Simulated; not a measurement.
# Rb2O6N2, a composed functional: a self-consistent calculation at fixed positions

Program: an electronic-structure code (development build), plane waves with its own PAW datasets. The cell matches entry 2106532 of the Crystallography Open Database, at 1.014 times its volume per atom.

## Input

Lengths are in Å, energies in eV and positions fractional. Keys for the starting density, mixing and convergence are left out.

```yaml
crystal:
  lattice:
    - [5.692874, 0.0, 0.0]
    - [0.0, 5.204655, 0.0]
    - [0.0, 0.0, 4.819906]
  atoms:
    - { symbol: Rb, position: [0.0, 0.5, 0.6] }
    - { symbol: Rb, position: [0.5, 0.0, 0.4] }
    - { symbol: O, position: [0.0, 0.0, 0.26] }
    - { symbol: O, position: [0.5, 0.5, 0.74] }
    - { symbol: O, position: [0.19, 0.0, 0.87] }
    - { symbol: O, position: [0.81, 0.0, 0.87] }
    - { symbol: O, position: [0.69, 0.5, 0.13] }
    - { symbol: O, position: [0.31, 0.5, 0.13] }
    - { symbol: "N", position: [0.0, 0.0, 0.0] }
    - { symbol: "N", position: [0.5, 0.5, 0.0] }
kpoints:
  mp_grid: { grid: [3, 4, 4], shift: [0.0, 0.0, 0.5] }
magnetization:
  spin_polarized: false
scf:
  occupations: { method: gaussian, width: 0.03 }
  lower_state_search: "off"
hamiltonian:
  pseudopotentials: { kind: paw }
  xc:
    exchange: { pbe: { weight: 1.0, kappa: 1.208, mu: 0.2791 } }
    correlation: pbe
basis:
  ecutwfc: 420
```

## Result

- Free energy: -10829.2265 eV per cell, -1082.9226 eV per atom (its zero depends on the PAW datasets)
- Energy extrapolated to zero smearing: -10829.2265 eV per cell
- Valence electrons: 64
- k-points at the start of the run: 12
- Spin: not polarised

Electrons near each atom are the smooth valence density's integral over a sphere (radii in Å: Rb 1.40, O 0.95, N 1.02). The spheres may overlap, only waves up to 11 Å⁻¹ are summed, and the values aren't ionic charges.

| Atom | Electrons |
|---|---|
| Rb 1 | 7.49 |
| Rb 2 | 7.49 |
| O 3 | 6.01 |
| O 4 | 6.01 |
| O 5 | 6.01 |
| O 6 | 6.01 |
| O 7 | 6.01 |
| O 8 | 6.01 |
| N 9 | 6.78 |
| N 10 | 6.78 |

Long-wave Fourier components of the smooth valence density, as the integral over the cell of the density times exp(-iG·r), in electrons:

| h k l | d, Å | Re | Im |
|---|---|---|---|
| 0 0 1 | 4.820 | 11.5 | 0.00 |
| 1 1 0 | 3.841 | 13.6 | 0.00 |
| 1 -1 0 | 3.841 | 13.6 | 0.00 |
| 1 0 1 | 3.679 | 0.00 | 1.59 |
| 1 0 -1 | 3.679 | 0.00 | -1.59 |
| 0 1 1 | 3.536 | 0.00 | -1.49 |
| 0 1 -1 | 3.536 | 0.00 | 1.49 |
| 1 1 1 | 3.004 | 16.4 | 0.00 |
| 1 1 -1 | 3.004 | 16.4 | 0.00 |
| 1 -1 1 | 3.004 | 16.4 | 0.00 |
| 1 -1 -1 | 3.004 | 16.4 | 0.00 |
| 2 0 0 | 2.846 | 9.08 | 0.00 |
| 0 2 0 | 2.602 | 36.1 | 0.00 |
| 2 0 1 | 2.451 | -8.37 | 0.00 |

This state isn't known to be the ground state.
